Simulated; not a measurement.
# Ga2Te4In, r2SCAN: a self-consistent calculation at fixed positions

Program: an electronic-structure code (development build), plane waves with its own PAW datasets. The cell is a crystal's, with a point defect. It was generated, and needn't be a real material.

## Input

Lengths are in Å, energies in eV and positions fractional. Keys for the starting density, mixing and convergence are left out.

```yaml
crystal:
  lattice:
    - [-0.176865, -0.09327, 6.922435]
    - [4.285665, -4.327024, 3.409898]
    - [4.435308, 4.299803, -3.627056]
  atoms:
    - { symbol: Ga, position: [0.779377, 0.488667, 0.484211] }
    - { symbol: Ga, position: [0.218921, 0.48961, 0.492348] }
    - { symbol: Te, position: [0.692939, 0.502018, 0.851405] }
    - { symbol: Te, position: [0.159634, 0.147401, 0.477028] }
    - { symbol: Te, position: [0.335977, 0.520787, 0.165097] }
    - { symbol: Te, position: [0.847551, 0.849384, 0.515235] }
    - { symbol: In, position: [0.737584, 0.998706, 0.98383] }
kpoints:
  mp_grid: { grid: [4, 3, 3], shift: [0.0, 0.0, 0.0] }
magnetization:
  spin_polarized: false
scf:
  occupations: { method: fermi_dirac }
  lower_state_search: "off"
hamiltonian:
  pseudopotentials: { kind: paw }
  xc: r2scan
basis:
  ecutwfc: 500
```

## Result

- Free energy: -41172.8192 eV per cell, -5881.8313 eV per atom (its zero depends on the PAW datasets)
- Energy extrapolated to zero smearing: -41172.7367 eV per cell
- Valence electrons: 103
- k-points at the start of the run: 19
- Spin: not polarised

Electrons near each atom are the smooth valence density's integral over a sphere (radii in Å: Ga 1.40, Te 1.40, In 1.40). The spheres may overlap, only waves up to 11 Å⁻¹ are summed, and the values aren't ionic charges.

| Atom | Electrons |
|---|---|
| Ga 1 | 11.93 |
| Ga 2 | 11.85 |
| Te 3 | 13.97 |
| Te 4 | 14.13 |
| Te 5 | 14.04 |
| Te 6 | 14.08 |
| In 7 | 11.17 |

Long-wave Fourier components of the smooth valence density, as its integral over the cell times exp(-iG·r), in electrons:

| h k l | d, Å | Re | Im |
|---|---|---|---|
| 0 1 0 | 6.118 | -23.3 | 0.67 |
| 0 0 1 | 6.073 | -24.2 | -2.03 |
| 1 0 -1 | 5.554 | -3.03 | 11.0 |
| 1 1 -1 | 5.444 | 4.71 | 11.5 |
| 1 0 0 | 5.301 | 6.65 | 11.2 |
| 1 1 0 | 5.287 | -1.32 | 8.14 |
| 0 1 1 | 4.356 | 2.00 | 4.92 |
| 0 1 -1 | 4.266 | 4.48 | -0.57 |
| 1 0 -2 | 3.461 | 33.9 | 7.44 |
| 2 1 -1 | 3.457 | 15.3 | -6.08 |
| 1 -1 -1 | 3.440 | -28.0 | 8.57 |
| 1 1 -2 | 3.411 | -35.7 | 10.5 |
| 1 2 -1 | 3.361 | 24.7 | 5.86 |
| 1 -1 0 | 3.355 | 24.2 | 7.59 |

This state isn't known to be the ground state.
